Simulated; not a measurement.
# Nb2H4, PBE: a self-consistent calculation at fixed positions

Program: an electronic-structure code (development build), plane waves with its own PAW datasets. The cell is disordered. It was generated, and needn't be a real material.

## Input

Lengths are in Å, energies in eV and positions fractional. Keys for the starting density, mixing and convergence are left out.

```yaml
crystal:
  lattice:
    - [2.914445, -0.236474, -0.704996]
    - [0.083377, 4.136669, 2.590348]
    - [-0.015077, -0.598904, 3.806604]
  atoms:
    - { symbol: Nb, position: [0.024224, 0.940415, 0.750719] }
    - { symbol: Nb, position: [0.382252, 0.37044, 0.099191] }
    - { symbol: H, position: [0.561073, 0.957329, 0.248005] }
    - { symbol: H, position: [0.388699, 0.4661, 0.552604] }
    - { symbol: H, position: [0.42224, 0.781911, 0.515441] }
    - { symbol: H, position: [0.740846, 0.356537, 0.725492] }
kpoints:
  mp_grid: { grid: [6, 4, 5], shift: [0.5, 0.5, 0.5] }
magnetization:
  spin_polarized: false
scf:
  occupations: { method: fermi_dirac }
  lower_state_search: "off"
hamiltonian:
  pseudopotentials: { kind: paw }
  xc: pbe
basis:
  ecutwfc: 420
```

## Result

- Free energy: -9165.4206 eV per cell, -1527.5701 eV per atom (its zero depends on the PAW datasets)
- Energy extrapolated to zero smearing: -9165.3735 eV per cell
- Valence electrons: 30
- k-points at the start of the run: 60
- Spin: not polarised

Electrons near each atom are the smooth valence density's integral over a sphere (radii in Å: Nb 1.40, H 0.66). The spheres may overlap, only waves up to 11 Å⁻¹ are summed, and the values aren't ionic charges.

| Atom | Electrons |
|---|---|
| Nb 1 | 11.44 |
| Nb 2 | 11.52 |
| H 3 | 0.66 |
| H 4 | 0.68 |
| H 5 | 0.67 |
| H 6 | 0.65 |

Long-wave Fourier components of the smooth valence density, as its integral over the cell times exp(-iG·r), in electrons:

| h k l | d, Å | Re | Im |
|---|---|---|---|
| 0 1 0 | 4.469 | 1.94 | -3.25 |
| 0 0 1 | 3.492 | 5.02 | 3.61 |
| 0 1 1 | 3.433 | -9.24 | 3.99 |
| 1 0 0 | 2.918 | 0.05 | -5.30 |
| 1 -1 0 | 2.560 | 9.61 | -2.49 |
| 1 -1 -1 | 2.549 | 1.34 | -2.74 |
| 1 0 -1 | 2.455 | -0.85 | -10.1 |
| 0 1 -1 | 2.362 | 1.09 | -8.84 |
| 1 1 0 | 2.342 | 5.11 | 5.56 |
| 0 2 1 | 2.307 | -1.05 | 6.57 |
| 0 2 0 | 2.234 | 3.32 | 8.53 |
| 1 0 1 | 2.072 | -2.73 | 4.09 |
| 1 -2 -1 | 2.032 | -6.92 | -2.15 |
| 1 1 1 | 1.997 | 1.27 | 7.52 |

This state isn't known to be the ground state.
